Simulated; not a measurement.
# Sr4O4, PBE: a self-consistent calculation at fixed positions

Program: an electronic-structure code (development build), plane waves with its own PAW datasets. The cell is strained, with displaced atoms. It was generated, and needn't be a real material.

## Input

Lengths are in Å, energies in eV and positions fractional. Keys for the starting density, mixing and convergence are left out.

```yaml
crystal:
  lattice:
    - [-5.237993, 0.067262, -0.115873]
    - [0.115873, -0.147469, 5.419132]
    - [2.609671, 5.156561, 2.620033]
  atoms:
    - { symbol: Sr, position: [0.76845, 0.263329, 0.514537] }
    - { symbol: Sr, position: [0.208136, 0.762256, 0.47656] }
    - { symbol: Sr, position: [0.046371, 0.456339, 0.039336] }
    - { symbol: Sr, position: [0.510095, 0.957987, 0.013732] }
    - { symbol: O, position: [0.992063, 0.985657, 0.974195] }
    - { symbol: O, position: [0.523335, 0.510361, 0.967687] }
    - { symbol: O, position: [0.739727, 0.765396, 0.497232] }
    - { symbol: O, position: [0.206535, 0.236172, 0.500962] }
kpoints:
  mp_grid: { grid: [4, 4, 4], shift: [0.0, 0.0, 0.0] }
magnetization:
  spin_polarized: false
scf:
  occupations: { method: fermi_dirac }
  lower_state_search: "off"
hamiltonian:
  pseudopotentials: { kind: paw }
  xc: pbe
basis:
  ecutwfc: 420
```

## Result

- Free energy: -16457.3999 eV per cell, -2057.1750 eV per atom (its zero depends on the PAW datasets)
- Energy extrapolated to zero smearing: -16457.3999 eV per cell
- Valence electrons: 64
- k-points at the start of the run: 36
- Spin: not polarised

Electrons near each atom are the smooth valence density's integral over a sphere (radii in Å: Sr 1.40, O 0.95). The spheres may overlap, only waves up to 11 Å⁻¹ are summed, and the values aren't ionic charges.

| Atom | Electrons |
|---|---|
| Sr 1 | 8.14 |
| Sr 2 | 8.10 |
| Sr 3 | 8.09 |
| Sr 4 | 8.10 |
| O 5 | 5.60 |
| O 6 | 5.56 |
| O 7 | 5.58 |
| O 8 | 5.61 |

Long-wave Fourier components of the smooth valence density, as its integral over the cell times exp(-iG·r), in electrons:

| h k l | d, Å | Re | Im |
|---|---|---|---|
| 0 0 1 | 5.257 | -0.34 | -0.79 |
| 0 1 0 | 4.920 | 1.01 | 0.83 |
| 1 0 0 | 4.730 | 3.51 | -0.01 |
| 0 1 1 | 4.707 | 0.54 | 1.57 |
| 1 0 -1 | 4.641 | -1.97 | 0.58 |
| 1 -1 -1 | 3.844 | 0.19 | 0.46 |
| 1 1 0 | 3.684 | 0.08 | -3.16 |
| 1 -1 0 | 3.189 | 0.41 | 3.86 |
| 1 1 -1 | 3.046 | -0.78 | -2.64 |
| 1 -1 -2 | 3.023 | -1.20 | -2.18 |
| 0 1 -1 | 3.017 | -1.51 | 0.30 |
| 1 1 1 | 2.989 | -0.15 | 3.35 |
| 1 0 1 | 2.945 | -4.27 | -1.44 |
| 1 0 -2 | 2.880 | 1.12 | 1.67 |

This state isn't known to be the ground state.
